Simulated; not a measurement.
# Mn2Li4O6, r2SCAN: a self-consistent calculation at fixed positions

Program: an electronic-structure code (development build), plane waves with its own PAW datasets. The cell matches entry 1514066 of the Crystallography Open Database, at 0.974 times its volume per atom.

## Input

Lengths are in Å, energies in eV and positions fractional. Keys for the starting density, mixing and convergence are left out.

```yaml
crystal:
  lattice:
    - [2.43703831, 4.2164639, 0.0]
    - [2.43703831, -4.2164639, 0.0]
    - [1.64832932, 0.0, -4.68695911]
  symmetry: { detect: false, time_reversal: true }
  atoms:
    - { symbol: Mn, position: [0.1661, 0.8339, 0.0], spin: 4.5 }
    - { symbol: Mn, position: [0.8339, 0.1661, 0.0], spin: 4.5 }
    - { symbol: Li, position: [0.5, 0.5, 0.0] }
    - { symbol: Li, position: [0.0, 0.0, 0.5] }
    - { symbol: Li, position: [0.6617, 0.3383, 0.5] }
    - { symbol: Li, position: [0.3383, 0.6617, 0.5] }
    - { symbol: O, position: [0.219, 0.219, 0.774] }
    - { symbol: O, position: [0.781, 0.781, 0.226] }
    - { symbol: O, position: [0.5771, 0.9295, 0.7769] }
    - { symbol: O, position: [0.0705, 0.4229, 0.2231] }
    - { symbol: O, position: [0.4229, 0.0705, 0.2231] }
    - { symbol: O, position: [0.9295, 0.5771, 0.7769] }
kpoints:
  mp_grid: { grid: [5, 5, 4], shift: [0.5, 0.5, 0.5] }
magnetization:
  spin_polarized: true
scf:
  occupations: { method: fermi_dirac, width: 0.0121 }
  lower_state_search: standard
hamiltonian:
  pseudopotentials: { kind: paw }
  xc: r2scan
basis:
  ecutwfc: 500
```

## Result

- Free energy: -12051.4658 eV per cell, -1004.2888 eV per atom (its zero depends on the PAW datasets)
- Energy extrapolated to zero smearing: -12051.4658 eV per cell
- Valence electrons: 78
- k-points at the start of the run: 50
- Spin: collinear
- Total spin moment of the cell: about 0.0 μB

Electrons near each atom are the smooth valence density's integral over a sphere (radii in Å: Mn 1.40, Li 1.40, O 0.95). The spheres may overlap, only waves up to 11 Å⁻¹ are summed, and the values aren't ionic charges. The spin moments are the program's own, from other spheres that don't overlap.

| Atom | Electrons | Spin moment, μB |
|---|---|---|
| Mn 1 | 16.02 | 2.47 |
| Mn 2 | 16.02 | -2.47 |
| Li 3 | 3.98 | 0.00 |
| Li 4 | 3.63 | 0.00 |
| Li 5 | 3.54 | 0.00 |
| Li 6 | 3.54 | 0.00 |
| O 7 | 5.80 | 0.00 |
| O 8 | 5.80 | 0.00 |
| O 9 | 5.79 | 0.00 |
| O 10 | 5.79 | 0.00 |
| O 11 | 5.79 | 0.00 |
| O 12 | 5.79 | 0.00 |

Long-wave Fourier components of the smooth valence density, as its integral over the cell times exp(-iG·r), in electrons:

| h k l | d, Å | Re | Im |
|---|---|---|---|
| 0 0 1 | 4.687 | 25.5 | 0.00 |
| 1 -1 0 | 4.216 | -11.4 | 0.00 |
| 0 1 0 | 4.037 | 11.7 | 0.00 |
| 1 0 0 | 4.037 | 11.7 | 0.00 |
| 0 1 1 | 3.625 | 10.5 | 0.00 |
| 1 0 1 | 3.625 | 10.5 | 0.00 |
| 1 -1 1 | 3.135 | -9.01 | 0.00 |
| 1 -1 -1 | 3.135 | -9.01 | 0.00 |
| 0 1 -1 | 2.695 | 7.35 | 0.00 |
| 1 0 -1 | 2.695 | 7.35 | 0.00 |
| 1 1 1 | 2.403 | 12.8 | 0.00 |
| 1 -2 0 | 2.398 | -13.0 | 0.00 |
| 2 -1 0 | 2.398 | -13.0 | 0.00 |
| 0 1 2 | 2.345 | 5.34 | 0.00 |

This state isn't known to be the ground state.
